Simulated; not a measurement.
# Cs2Ni2Pd6, PBEsol: a self-consistent calculation at fixed positions

Program: an electronic-structure code (development build), plane waves with its own PAW datasets. The cell is a known structure type with other elements put in, at an estimated volume. It was generated, and needn't be a real material.

## Input

Lengths are in Å, energies in eV and positions fractional. Keys for the starting density, mixing and convergence are left out.

```yaml
crystal:
  lattice:
    - [6.480842, 0.0, 0.0]
    - [-3.240421, 5.612576, 0.0]
    - [0.0, 0.0, 5.429313]
  atoms:
    - { symbol: Cs, position: [0.3333, 0.6667, 0.75] }
    - { symbol: Cs, position: [0.6666, 0.3333, 0.25] }
    - { symbol: Ni, position: [0.0, 0.0, 0.0] }
    - { symbol: Ni, position: [0.0, 0.0, 0.5] }
    - { symbol: Pd, position: [0.15948, 0.31895, 0.25] }
    - { symbol: Pd, position: [0.84053, 0.15948, 0.75] }
    - { symbol: Pd, position: [0.68105, 0.84053, 0.25] }
    - { symbol: Pd, position: [0.84052, 0.68105, 0.75] }
    - { symbol: Pd, position: [0.15947, 0.84052, 0.25] }
    - { symbol: Pd, position: [0.31895, 0.15947, 0.75] }
kpoints:
  mp_grid: { grid: [3, 3, 4], shift: [0.0, 0.0, 0.5] }
magnetization:
  spin_polarized: false
scf:
  occupations: { method: fermi_dirac }
  lower_state_search: "off"
hamiltonian:
  pseudopotentials: { kind: paw }
  xc: pbesol
basis:
  ecutwfc: 420
```

## Result

- Free energy: -64214.2532 eV per cell, -6421.4253 eV per atom (its zero depends on the PAW datasets)
- Energy extrapolated to zero smearing: -64214.1079 eV per cell
- Valence electrons: 162
- k-points at the start of the run: 8
- Spin: not polarised

Electrons near each atom are the smooth valence density's integral over a sphere (radii in Å: Cs 1.40, Ni 1.38, Pd 1.40). The spheres may overlap, only waves up to 11 Å⁻¹ are summed, and the values aren't ionic charges.

| Atom | Electrons |
|---|---|
| Cs 1 | 6.70 |
| Cs 2 | 6.70 |
| Ni 3 | 18.81 |
| Ni 4 | 18.81 |
| Pd 5 | 17.34 |
| Pd 6 | 17.34 |
| Pd 7 | 17.34 |
| Pd 8 | 17.34 |
| Pd 9 | 17.34 |
| Pd 10 | 17.34 |

Long-wave Fourier components of the smooth valence density, as its integral over the cell times exp(-iG·r), in electrons:

| h k l | d, Å | Re | Im |
|---|---|---|---|
| 0 1 0 | 5.613 | 47.4 | 0.00 |
| 1 0 0 | 5.613 | 47.3 | 0.00 |
| 1 -1 0 | 5.613 | 47.3 | 0.00 |
| 0 1 1 | 3.902 | 13.5 | 0.00 |
| 0 1 -1 | 3.902 | -13.5 | 0.00 |
| 1 0 1 | 3.902 | -13.5 | 0.00 |
| 1 0 -1 | 3.902 | 13.5 | 0.00 |
| 1 -1 1 | 3.902 | 13.5 | 0.00 |
| 1 -1 -1 | 3.902 | -13.5 | 0.00 |
| 1 1 0 | 3.240 | 10.6 | 0.00 |
| 1 -2 0 | 3.240 | 10.6 | 0.00 |
| 2 -1 0 | 3.240 | 10.6 | 0.00 |
| 0 2 0 | 2.806 | -9.01 | 0.00 |
| 2 0 0 | 2.806 | -9.01 | 0.00 |

This state isn't known to be the ground state.
